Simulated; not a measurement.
# Ge2O8Cd2Li4, PBE: a self-consistent calculation at fixed positions

Program: an electronic-structure code (development build), plane waves with its own PAW datasets. The cell is strained, with displaced atoms. It was generated, and needn't be a real material.

## Input

Lengths are in Å, energies in eV and positions fractional. Keys for the starting density, mixing and convergence are left out.

```yaml
crystal:
  lattice:
    - [6.535469, 0.03416, 0.122221]
    - [0.028141, 5.464942, -0.050282]
    - [0.094427, -0.047157, 5.120608]
  atoms:
    - { symbol: Ge, position: [0.48714, 0.201553, 0.991513] }
    - { symbol: Ge, position: [0.988085, 0.845969, 0.485037] }
    - { symbol: O, position: [0.492506, 0.211583, 0.381843] }
    - { symbol: O, position: [0.014937, 0.804253, 0.88626] }
    - { symbol: O, position: [0.2917, 0.338783, 0.892366] }
    - { symbol: O, position: [0.214174, 0.634781, 0.416422] }
    - { symbol: O, position: [0.699671, 0.339067, 0.898222] }
    - { symbol: O, position: [0.791034, 0.667298, 0.378537] }
    - { symbol: Cd, position: [0.005076, 0.199408, 0.010424] }
    - { symbol: Cd, position: [0.504797, 0.820713, 0.484738] }
    - { symbol: Li, position: [0.268191, 0.338772, 0.501681] }
    - { symbol: Li, position: [0.230903, 0.671858, 0.018553] }
    - { symbol: Li, position: [0.740002, 0.33201, 0.51066] }
    - { symbol: Li, position: [0.764439, 0.651691, 0.999307] }
    - { symbol: O, position: [0.021422, 0.145471, 0.440478] }
    - { symbol: O, position: [0.492491, 0.851682, 0.930255] }
kpoints:
  mp_grid: { grid: [3, 4, 4], shift: [0.0, 0.5, 0.0] }
magnetization:
  spin_polarized: false
scf:
  occupations: { method: cold, width: 0.0168 }
  lower_state_search: "off"
hamiltonian:
  pseudopotentials: { kind: paw }
  xc: pbe
basis:
  ecutwfc: 420
```

## Result

- Free energy: -30462.3670 eV per cell, -1903.8979 eV per atom (its zero depends on the PAW datasets)
- Energy extrapolated to zero smearing: -30462.3670 eV per cell
- Valence electrons: 128
- k-points at the start of the run: 24
- Spin: not polarised

Electrons near each atom are the smooth valence density's integral over a sphere (radii in Å: Ge 1.40, O 0.95, Cd 1.40, Li 1.40). The spheres may overlap, only waves up to 11 Å⁻¹ are summed, and the values aren't ionic charges.

| Atom | Electrons |
|---|---|
| Ge 1 | 15.25 |
| Ge 2 | 14.55 |
| O 3 | 5.69 |
| O 4 | 5.64 |
| O 5 | 5.93 |
| O 6 | 5.69 |
| O 7 | 5.86 |
| O 8 | 5.78 |
| Cd 9 | 18.81 |
| Cd 10 | 18.84 |
| Li 11 | 4.82 |
| Li 12 | 4.02 |
| Li 13 | 3.57 |
| Li 14 | 3.86 |
| O 15 | 5.79 |
| O 16 | 5.62 |

Long-wave Fourier components of the smooth valence density, as the integral over the cell of the density times exp(-iG·r), in electrons:

| h k l | d, Å | Re | Im |
|---|---|---|---|
| 1 0 0 | 6.532 | -0.58 | -2.16 |
| 0 1 0 | 5.464 | 15.7 | -2.85 |
| 0 0 1 | 5.117 | 0.03 | -2.89 |
| 1 1 0 | 4.214 | -1.33 | -2.65 |
| 1 -1 0 | 4.169 | 4.66 | 3.08 |
| 1 0 1 | 4.103 | 5.41 | -3.11 |
| 1 0 -1 | 3.957 | 3.53 | 0.07 |
| 0 1 -1 | 3.770 | -6.39 | -37.5 |
| 0 1 1 | 3.701 | -1.26 | -38.6 |
| 1 -1 1 | 3.294 | 1.41 | -3.84 |
| 1 1 1 | 3.268 | -0.09 | 1.30 |
| 2 0 0 | 3.266 | 42.4 | -0.03 |
| 1 1 -1 | 3.238 | 2.99 | -3.51 |
| 1 -1 -1 | 3.173 | -2.08 | -2.49 |

This state isn't known to be the ground state.
